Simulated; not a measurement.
# COH4, PBE: a self-consistent calculation at fixed positions

Program: an electronic-structure code (development build), plane waves with its own PAW datasets. The system is an isolated atom, molecule or cluster in a periodic box.

## Input

Lengths are in Å, energies in eV and positions fractional. Keys for the starting density, mixing and convergence are left out.

```yaml
crystal:
  lattice:
    - [10.906269, 0.0, 0.0]
    - [0.0, 11.098268, 0.0]
    - [0.0, 0.0, 11.812529]
  atoms:
    - { symbol: C, position: [0.517672017, 0.496859959, 0.463460473] }
    - { symbol: O, position: [0.525967399, 0.587757988, 0.572756692] }
    - { symbol: H, position: [0.525498588, 0.412242012, 0.486056454] }
    - { symbol: H, position: [0.419499292, 0.509318485, 0.429192576] }
    - { symbol: H, position: [0.580500708, 0.535175081, 0.387315207] }
    - { symbol: H, position: [0.474207434, 0.548956352, 0.612684793] }
kpoints:
  mp_grid: { grid: [1, 1, 1], shift: [0.0, 0.0, 0.0] }
magnetization:
  spin_polarized: false
scf:
  occupations: { method: fermi_dirac }
  lower_state_search: "off"
hamiltonian:
  pseudopotentials: { kind: paw }
  xc: pbe
basis:
  ecutwfc: 420
```

## Result

- Free energy: -880.3800 eV per cell, -146.7300 eV per atom (its zero depends on the PAW datasets)
- Energy extrapolated to zero smearing: -880.3800 eV per cell
- Valence electrons: 14
- k-points at the start of the run: 1
- Spin: not polarised

Electrons near each atom are the smooth valence density's integral over a sphere (radii in Å: C 1.06, O 0.95, H 0.66). The spheres may overlap, only waves up to 11 Å⁻¹ are summed, and the values aren't ionic charges.

| Atom | Electrons |
|---|---|
| C 1 | 4.31 |
| O 2 | 5.88 |
| H 3 | 1.03 |
| H 4 | 0.81 |
| H 5 | 0.74 |
| H 6 | 1.42 |

Long-wave Fourier components of the smooth valence density, as its integral over the cell times exp(-iG·r), in electrons:

| h k l | d, Å | Re | Im |
|---|---|---|---|
| 0 0 1 | 11.812 | -12.4 | 1.29 |
| 0 1 0 | 11.098 | -12.4 | 3.21 |
| 1 0 0 | 10.906 | -13.2 | 1.48 |
| 0 1 1 | 8.088 | 9.49 | -3.58 |
| 0 1 -1 | 8.088 | 12.5 | -1.84 |
| 1 0 1 | 8.013 | 11.5 | -2.62 |
| 1 0 -1 | 8.013 | 11.9 | 0.06 |
| 1 1 0 | 7.779 | 11.2 | -4.32 |
| 1 -1 0 | 7.779 | 12.1 | 1.79 |
| 1 1 1 | 6.497 | -8.36 | 4.43 |
| 1 1 -1 | 6.497 | -11.5 | 2.92 |
| 1 -1 1 | 6.497 | -12.0 | -0.38 |
| 1 -1 -1 | 6.497 | -9.43 | -2.59 |
| 0 0 2 | 5.906 | 8.27 | -2.11 |

This state isn't known to be the ground state.
